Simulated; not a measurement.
# LaGeMgO6Zr, a composed functional: a self-consistent calculation at fixed positions

Program: an electronic-structure code (development build), plane waves with its own PAW datasets. The cell is a crystal's, with a point defect. It was generated, and needn't be a real material.

## Input

Lengths are in Å, energies in eV and positions fractional. Keys for the starting density, mixing and convergence are left out.

```yaml
crystal:
  lattice:
    - [2.651481, 1.532076, 4.28307]
    - [-2.661722, 1.532704, 4.289198]
    - [-0.004577, -3.079341, 4.291349]
  atoms:
    - { symbol: La, position: [0.75831, 0.75618, 0.753246] }
    - { symbol: Ge, position: [0.503081, 0.480613, 0.510746] }
    - { symbol: Mg, position: [0.99576, 0.009704, 0.993163] }
    - { symbol: O, position: [0.665932, 0.242543, 0.806836] }
    - { symbol: O, position: [0.802238, 0.691667, 0.257615] }
    - { symbol: O, position: [0.247448, 0.800469, 0.692351] }
    - { symbol: O, position: [0.212733, 0.342813, 0.711826] }
    - { symbol: O, position: [0.750931, 0.203515, 0.327833] }
    - { symbol: O, position: [0.314429, 0.735528, 0.213977] }
    - { symbol: Zr, position: [0.245278, 0.248309, 0.266567] }
kpoints:
  mp_grid: { grid: [4, 4, 4], shift: [0.0, 0.0, 0.0] }
magnetization:
  spin_polarized: false
scf:
  occupations: { method: fermi_dirac }
  lower_state_search: "off"
hamiltonian:
  pseudopotentials: { kind: paw }
  xc: { exchange: r2scan, correlation: pbe }
basis:
  ecutwfc: 500
```

## Result

- Free energy: -20109.8152 eV per cell, -2010.9815 eV per atom (its zero depends on the PAW datasets)
- Energy extrapolated to zero smearing: -20109.7562 eV per cell
- Valence electrons: 83
- k-points at the start of the run: 36
- Spin: not polarised

Electrons near each atom are the smooth valence density's integral over a sphere (radii in Å: La 1.40, Ge 1.40, Mg 1.40, O 0.95, Zr 1.40). The spheres may overlap, only waves up to 11 Å⁻¹ are summed, and the values aren't ionic charges.

| Atom | Electrons |
|---|---|
| La 1 | 8.34 |
| Ge 2 | 16.06 |
| Mg 3 | 10.35 |
| O 4 | 5.91 |
| O 5 | 5.83 |
| O 6 | 5.85 |
| O 7 | 5.99 |
| O 8 | 5.92 |
| O 9 | 5.85 |
| Zr 10 | 9.76 |

Long-wave Fourier components of the smooth valence density, as its integral over the cell times exp(-iG·r), in electrons:

| h k l | d, Å | Re | Im |
|---|---|---|---|
| 0 0 1 | 4.344 | -6.57 | -0.54 |
| 0 1 0 | 4.336 | -4.48 | -2.90 |
| 1 0 0 | 4.330 | -4.13 | -1.63 |
| 1 1 1 | 4.288 | -6.73 | 1.30 |
| 0 1 1 | 3.749 | 14.8 | 2.16 |
| 1 1 0 | 3.744 | 14.5 | 3.70 |
| 1 0 1 | 3.742 | 14.0 | 0.52 |
| 0 1 -1 | 2.661 | 15.2 | 2.09 |
| 1 0 -1 | 2.661 | 14.0 | 2.39 |
| 1 -1 0 | 2.657 | 14.5 | -0.37 |
| 1 1 2 | 2.641 | 16.6 | 0.08 |
| 1 2 1 | 2.638 | 16.5 | 3.33 |
| 2 1 1 | 2.632 | 17.0 | -0.84 |
| 1 1 -1 | 2.269 | 1.37 | -3.60 |

This state isn't known to be the ground state.
